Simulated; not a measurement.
# O10V4Li2, a composed functional: a self-consistent calculation at fixed positions

Program: an electronic-structure code (development build), plane waves with its own PAW datasets. The cell is strained, with displaced atoms. It was generated, and needn't be a real material.

## Input

Lengths are in Å, energies in eV and positions fractional. Keys for the starting density, mixing and convergence are left out.

```yaml
crystal:
  lattice:
    - [-11.6367495, 0.0908367, -0.0291637]
    - [0.04468906, -4.71680054, 1.79045002]
    - [-0.03534562, 4.75221551, 1.88784562]
  atoms:
    - { symbol: O, position: [0.87279825, 0.952319, 0.04759784] }
    - { symbol: O, position: [0.12672746, 0.04977751, 0.95512597] }
    - { symbol: O, position: [0.37256644, 0.04292585, 0.95410627] }
    - { symbol: O, position: [0.62773722, 0.95460511, 0.04893327] }
    - { symbol: V, position: [0.59979538, 0.79079543, 0.20570752] }
    - { symbol: V, position: [0.40138046, 0.20838193, 0.7951664] }
    - { symbol: V, position: [0.09843869, 0.20689939, 0.79683828] }
    - { symbol: V, position: [0.90151241, 0.7943528, 0.21030285] }
    - { symbol: O, position: [0.92580414, 0.24054313, 0.76534362] }
    - { symbol: O, position: [0.07392035, 0.76236993, 0.23538537] }
    - { symbol: O, position: [0.42815419, 0.76065628, 0.23873979] }
    - { symbol: O, position: [0.57363602, 0.23036819, 0.75859672] }
    - { symbol: Li, position: [0.25083178, 0.88952314, 0.10691087] }
    - { symbol: Li, position: [0.75058259, 0.11045935, 0.89331413] }
    - { symbol: O, position: [0.75042504, 0.71589885, 0.28826461] }
    - { symbol: O, position: [0.25006618, 0.28616176, 0.71594518] }
kpoints:
  mp_grid: { grid: [2, 5, 5], shift: [0.0, 0.0, 0.5] }
magnetization:
  spin_polarized: false
scf:
  occupations: { method: fermi_dirac, width: 0.0533 }
  lower_state_search: "off"
hamiltonian:
  pseudopotentials: { kind: paw }
  xc: { exchange: pbe, correlation: pbe }
basis:
  ecutwfc: 420
```

## Result

- Free energy: -17745.8049 eV per cell, -1109.1128 eV per atom (its zero depends on the PAW datasets)
- Energy extrapolated to zero smearing: -17745.7804 eV per cell
- Valence electrons: 118
- k-points at the start of the run: 26
- Spin: not polarised

Electrons near each atom are the smooth valence density's integral over a sphere (radii in Å: O 0.95, V 1.40, Li 1.40). The spheres may overlap, only waves up to 11 Å⁻¹ are summed, and the values aren't ionic charges.

| Atom | Electrons |
|---|---|
| O 1 | 5.78 |
| O 2 | 5.82 |
| O 3 | 5.77 |
| O 4 | 5.80 |
| V 5 | 14.15 |
| V 6 | 14.05 |
| V 7 | 14.19 |
| V 8 | 14.12 |
| O 9 | 5.74 |
| O 10 | 5.73 |
| O 11 | 5.74 |
| O 12 | 5.73 |
| Li 13 | 3.12 |
| Li 14 | 3.12 |
| O 15 | 5.70 |
| O 16 | 5.69 |

Long-wave Fourier components of the smooth valence density, as its integral over the cell times exp(-iG·r), in electrons:

| h k l | d, Å | Re | Im |
|---|---|---|---|
| 1 0 0 | 11.635 | 0.06 | 0.17 |
| 2 0 0 | 5.818 | 11.0 | -0.03 |
| 0 1 -1 | 4.733 | -47.8 | -0.45 |
| 1 -1 1 | 4.410 | 10.1 | -0.25 |
| 1 1 -1 | 4.360 | -10.1 | -0.30 |
| 3 0 0 | 3.878 | 0.06 | -0.08 |
| 2 -1 1 | 3.701 | -14.2 | 0.25 |
| 2 1 -1 | 3.643 | -14.4 | -0.20 |
| 0 0 1 | 3.451 | 30.7 | -0.26 |
| 0 1 0 | 3.405 | 30.3 | 0.04 |
| 1 0 1 | 3.310 | 22.1 | -0.48 |
| 1 0 -1 | 3.308 | -21.7 | -0.31 |
| 1 -1 0 | 3.278 | 21.7 | 0.32 |
| 1 1 0 | 3.259 | -21.7 | 0.05 |

This state isn't known to be the ground state.
